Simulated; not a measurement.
# Sb2Te3S3Bi2, PBEsol: a self-consistent calculation at fixed positions

Program: an electronic-structure code (development build), plane waves with its own PAW datasets. The cell is a stack of two films. It was generated, and needn't be a real material.

## Input

Lengths are in Å, energies in eV and positions fractional. Keys for the starting density, mixing and convergence are left out.

```yaml
crystal:
  lattice:
    - [4.409096, 0.140426, 0.074176]
    - [-2.537424, -10.216571, 0.011061]
    - [0.13123, -0.035936, 7.326976]
  atoms:
    - { symbol: Sb, position: [0.155184, 0.761839, 0.139491] }
    - { symbol: Sb, position: [0.495908, 0.356018, 0.219966] }
    - { symbol: Te, position: [0.920125, 0.222387, 0.019826] }
    - { symbol: S, position: [0.653832, 0.889605, 0.289845] }
    - { symbol: S, position: [0.049172, 0.52951, 0.394982] }
    - { symbol: Bi, position: [0.090286, 0.342241, 0.514505] }
    - { symbol: Bi, position: [0.015538, 0.038068, 0.923748] }
    - { symbol: Te, position: [0.308753, 0.572975, 0.837823] }
    - { symbol: Te, position: [0.887488, 0.817971, 0.599752] }
    - { symbol: S, position: [0.637672, 0.221654, 0.734381] }
kpoints:
  mp_grid: { grid: [4, 2, 3], shift: [0.0, 0.0, 0.5] }
magnetization:
  spin_polarized: false
scf:
  occupations: { method: cold, width: 0.2383 }
  lower_state_search: "off"
hamiltonian:
  pseudopotentials: { kind: paw }
  xc: pbesol
basis:
  ecutwfc: 420
```

## Result

- Free energy: -60650.8910 eV per cell, -6065.0891 eV per atom (its zero depends on the PAW datasets)
- Energy extrapolated to zero smearing: -60650.8806 eV per cell
- Valence electrons: 126
- k-points at the start of the run: 14
- Spin: not polarised

Electrons near each atom are the smooth valence density's integral over a sphere (radii in Å: Sb 1.40, Te 1.40, S 1.32, Bi 1.40). The spheres may overlap, only waves up to 11 Å⁻¹ are summed, and the values aren't ionic charges.

| Atom | Electrons |
|---|---|
| Sb 1 | 12.84 |
| Sb 2 | 13.01 |
| Te 3 | 14.57 |
| S 4 | 5.12 |
| S 5 | 5.38 |
| Bi 6 | 13.07 |
| Bi 7 | 13.15 |
| Te 8 | 13.89 |
| Te 9 | 13.87 |
| S 10 | 5.27 |

Long-wave Fourier components of the smooth valence density, as its integral over the cell times exp(-iG·r), in electrons:

| h k l | d, Å | Re | Im |
|---|---|---|---|
| 0 1 0 | 10.130 | -6.69 | -7.31 |
| 0 0 1 | 7.323 | 13.8 | -0.31 |
| 0 1 1 | 5.967 | 6.99 | -2.62 |
| 0 1 -1 | 5.903 | 14.2 | -11.9 |
| 0 2 0 | 5.065 | -20.8 | 15.0 |
| 1 -1 0 | 4.359 | 7.58 | 17.3 |
| 1 0 0 | 4.243 | 28.4 | -8.69 |
| 0 2 1 | 4.188 | 20.9 | -15.3 |
| 0 2 -1 | 4.144 | -18.2 | -37.3 |
| 1 -2 0 | 3.801 | -1.94 | -6.88 |
| 1 -1 1 | 3.800 | -18.6 | 13.4 |
| 1 0 1 | 3.731 | -0.22 | 1.50 |
| 1 -1 -1 | 3.693 | 9.63 | -3.37 |
| 0 0 2 | 3.662 | 6.90 | -6.73 |

This state isn't known to be the ground state.
